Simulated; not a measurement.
# CoMn, PBE: a self-consistent calculation at fixed positions

Program: an electronic-structure code (development build), plane waves with its own PAW datasets. The cell is a known structure type with other elements put in, at an estimated volume, with no exact symmetry. It was generated, and needn't be a real material.

## Input

Lengths are in Å, energies in eV and positions fractional. Keys for the starting density, mixing and convergence are left out.

```yaml
crystal:
  lattice:
    - [2.60405819, -0.05617852, 0.0933358]
    - [-0.10106549, 2.61917237, -0.0016693]
    - [0.11032013, -0.12976244, 3.62786468]
  atoms:
    - { symbol: Co, position: [0.9704749, 0.009645285, 0.968558479], spin: 2.74, spin_axis: [0.0, 0.0, 1.0] }
    - { symbol: Mn, position: [0.55230633, 0.489464572, 0.50565397], spin: 4.11, spin_axis: [0.96735, 0.0, -0.25346] }
kpoints:
  mp_grid: { grid: [7, 7, 5], shift: [0.0, 0.5, 0.0] }
magnetization:
  noncollinear: true
  spin_orbit: false
scf:
  occupations: { method: fermi_dirac }
hamiltonian:
  pseudopotentials: { kind: paw }
  xc: pbe
basis:
  ecutwfc: 420
```

## Result

The moments were held by a constraint that the input above leaves out: spin_locking {"lock_directions": true}.

- Free energy: -9024.5083 eV per cell, -4512.2542 eV per atom (its zero depends on the PAW datasets)
- Energy extrapolated to zero smearing: -9024.4425 eV per cell
- Valence electrons: 32
- k-points at the start of the run: 123
- Spin: spinor wavefunctions
- Total spin moment of the cell: about (1.8, 0.0, -0.1) μB

Electrons near each atom are the smooth valence density's integral over a sphere (radii in Å: Co 1.39, Mn 1.40). The spheres may overlap, only waves up to 11 Å⁻¹ are summed, and the values aren't ionic charges. The spin moments are the program's own, under a smooth weight round each atom that overlaps its neighbours', so an atom can show some of a neighbour's spin and they needn't add up to the total.

| Atom | Electrons | Spin moment (x, y, z), μB |
|---|---|---|
| Co 1 | 16.85 | 0.03, 0.00, 0.36 |
| Mn 2 | 14.69 | 1.74, 0.00, -0.46 |

Long-wave Fourier components of the smooth valence density, as its integral over the cell times exp(-iG·r), in electrons:

| h k l | d, Å | Re | Im |
|---|---|---|---|
| 0 0 1 | 3.622 | 1.93 | 3.12 |
| 0 1 0 | 2.615 | 2.20 | -1.33 |
| 1 0 0 | 2.596 | 2.50 | 5.19 |
| 1 0 1 | 2.178 | 17.0 | 0.93 |
| 0 1 -1 | 2.155 | 17.7 | -1.77 |
| 0 1 1 | 2.087 | 17.5 | 1.59 |
| 1 0 -1 | 2.048 | 17.0 | -2.32 |
| 1 -1 0 | 1.898 | 15.3 | -0.48 |
| 0 0 2 | 1.811 | 14.7 | 2.87 |
| 1 1 0 | 1.791 | 14.9 | -0.63 |
| 1 -1 1 | 1.733 | 1.76 | 6.22 |
| 1 -1 -1 | 1.634 | 2.31 | 2.43 |
| 1 1 1 | 1.620 | 1.79 | 4.13 |
| 1 1 -1 | 1.592 | 2.05 | 0.74 |
